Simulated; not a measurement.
# La3Br3Ga, PBE: a self-consistent calculation at fixed positions

Program: an electronic-structure code (development build), plane waves with its own PAW datasets. The cell is strained, with displaced atoms. It was generated, and needn't be a real material.

## Input

Lengths are in Å, energies in eV and positions fractional. Keys for the starting density, mixing and convergence are left out.

```yaml
crystal:
  lattice:
    - [5.936451, -0.019984, -0.037134]
    - [-0.019984, 5.914583, 0.013312]
    - [-0.037134, 0.013312, 5.859518]
  atoms:
    - { symbol: La, position: [0.497833, 0.50751, 0.995294] }
    - { symbol: La, position: [0.990529, 0.470065, 0.48289] }
    - { symbol: La, position: [0.494774, 0.992877, 0.515807] }
    - { symbol: Br, position: [0.499409, 0.989447, 0.997609] }
    - { symbol: Br, position: [0.99493, 0.487064, 0.019429] }
    - { symbol: Br, position: [0.014941, 0.998252, 0.508294] }
    - { symbol: Ga, position: [0.51428, 0.508142, 0.488957] }
kpoints:
  mp_grid: { grid: [3, 3, 3], shift: [0.5, 0.0, 0.5] }
magnetization:
  spin_polarized: false
scf:
  occupations: { method: gaussian, width: 0.2926 }
  lower_state_search: "off"
hamiltonian:
  pseudopotentials: { kind: paw }
  xc: pbe
basis:
  ecutwfc: 420
```

## Result

- Free energy: -30891.7111 eV per cell, -4413.1016 eV per atom (its zero depends on the PAW datasets)
- Energy extrapolated to zero smearing: -30891.6642 eV per cell
- Valence electrons: 67
- k-points at the start of the run: 14
- Spin: not polarised

Electrons near each atom are the smooth valence density's integral over a sphere (radii in Å: La 1.40, Br 1.40, Ga 1.40). The spheres may overlap, only waves up to 11 Å⁻¹ are summed, and the values aren't ionic charges.

| Atom | Electrons |
|---|---|
| La 1 | 8.31 |
| La 2 | 8.33 |
| La 3 | 8.32 |
| Br 4 | 6.23 |
| Br 5 | 6.23 |
| Br 6 | 6.23 |
| Ga 7 | 12.27 |

Long-wave Fourier components of the smooth valence density, as its integral over the cell times exp(-iG·r), in electrons:

| h k l | d, Å | Re | Im |
|---|---|---|---|
| 1 0 0 | 5.936 | -14.5 | 0.81 |
| 0 1 0 | 5.914 | -14.3 | -0.20 |
| 0 0 1 | 5.859 | -14.4 | -0.96 |
| 1 -1 0 | 4.204 | 0.12 | 0.88 |
| 1 0 -1 | 4.196 | -0.09 | 0.49 |
| 1 1 0 | 4.176 | 0.28 | -4.95 |
| 0 1 1 | 4.172 | -0.11 | 3.25 |
| 0 1 -1 | 4.153 | 0.28 | -2.15 |
| 1 0 1 | 4.144 | 0.33 | -1.78 |
| 1 -1 -1 | 3.435 | -5.72 | 0.68 |
| 1 1 -1 | 3.410 | -5.46 | 2.38 |
| 1 -1 1 | 3.396 | -5.60 | 0.82 |
| 1 1 1 | 3.391 | -5.88 | 2.49 |
| 2 0 0 | 2.968 | 29.0 | -1.15 |

This state isn't known to be the ground state.
